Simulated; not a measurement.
# CoFe, LDA: a self-consistent calculation at fixed positions

Program: an electronic-structure code (development build), plane waves with its own PAW datasets. The cell is a known structure type with other elements put in, at an estimated volume, with no exact symmetry. It was generated, and needn't be a real material.

## Input

Lengths are in Å, energies in eV and positions fractional. Keys for the starting density, mixing and convergence are left out.

```yaml
crystal:
  lattice:
    - [2.60389502, 0.03515753, 0.06939984]
    - [-0.00729059, 2.7849935, 0.02570783]
    - [0.01078108, 0.04295437, 2.87994102]
  atoms:
    - { symbol: Co, position: [0.00801401, 0.006196436, 0.991403669], spin: 1.74, spin_axis: [0.0, 0.0, 1.0] }
    - { symbol: Fe, position: [0.473384778, 0.508779018, 0.490986973], spin: 2.32, spin_axis: [0.86603, 0.0, 0.5] }
kpoints:
  mp_grid: { grid: [7, 6, 6], shift: [0.5, 0.5, 0.5] }
magnetization:
  noncollinear: true
  spin_orbit: false
scf:
  occupations: { method: fermi_dirac }
hamiltonian:
  pseudopotentials: { kind: paw }
  xc: lda
basis:
  ecutwfc: 420
```

## Result

The moments were held by a constraint that the input above leaves out: spin_locking {"lock_directions": true}.

- Free energy: -9482.3618 eV per cell, -4741.1809 eV per atom (its zero depends on the PAW datasets)
- Energy extrapolated to zero smearing: -9482.3024 eV per cell
- Valence electrons: 33
- k-points at the start of the run: 126
- Spin: spinor wavefunctions
- Total spin moment of the cell: about (1.9, 0.0, 2.4) μB

Electrons near each atom are the smooth valence density's integral over a sphere (radii in Å: Co 1.39, Fe 1.40). The spheres may overlap, only waves up to 11 Å⁻¹ are summed, and the values aren't ionic charges. The spin moments are the program's own, under a smooth weight round each atom that overlaps its neighbours', so an atom can show some of a neighbour's spin and they needn't add up to the total.

| Atom | Electrons | Spin moment (x, y, z), μB |
|---|---|---|
| Co 1 | 17.26 | 0.08, 0.00, 1.28 |
| Fe 2 | 16.21 | 1.82, 0.00, 1.08 |

Long-wave Fourier components of the smooth valence density, as its integral over the cell times exp(-iG·r), in electrons:

| h k l | d, Å | Re | Im |
|---|---|---|---|
| 0 0 1 | 2.878 | 1.16 | 0.03 |
| 0 1 0 | 2.784 | 1.18 | 0.13 |
| 1 0 0 | 2.604 | 1.31 | -2.34 |
| 0 1 1 | 2.025 | 18.1 | 0.16 |
| 0 1 -1 | 1.978 | 17.6 | -1.80 |
| 1 0 1 | 1.961 | 17.3 | 1.85 |
| 1 1 0 | 1.912 | 17.0 | 0.08 |
| 1 0 -1 | 1.902 | 16.9 | -0.07 |
| 1 -1 0 | 1.892 | 16.7 | 1.63 |
| 1 1 1 | 1.621 | 1.23 | -1.38 |
| 1 -1 1 | 1.585 | 1.38 | -1.43 |
| 1 -1 -1 | 1.577 | 1.21 | -1.53 |
| 1 1 -1 | 1.565 | 1.08 | -1.40 |
| 0 0 2 | 1.439 | 12.1 | 1.35 |
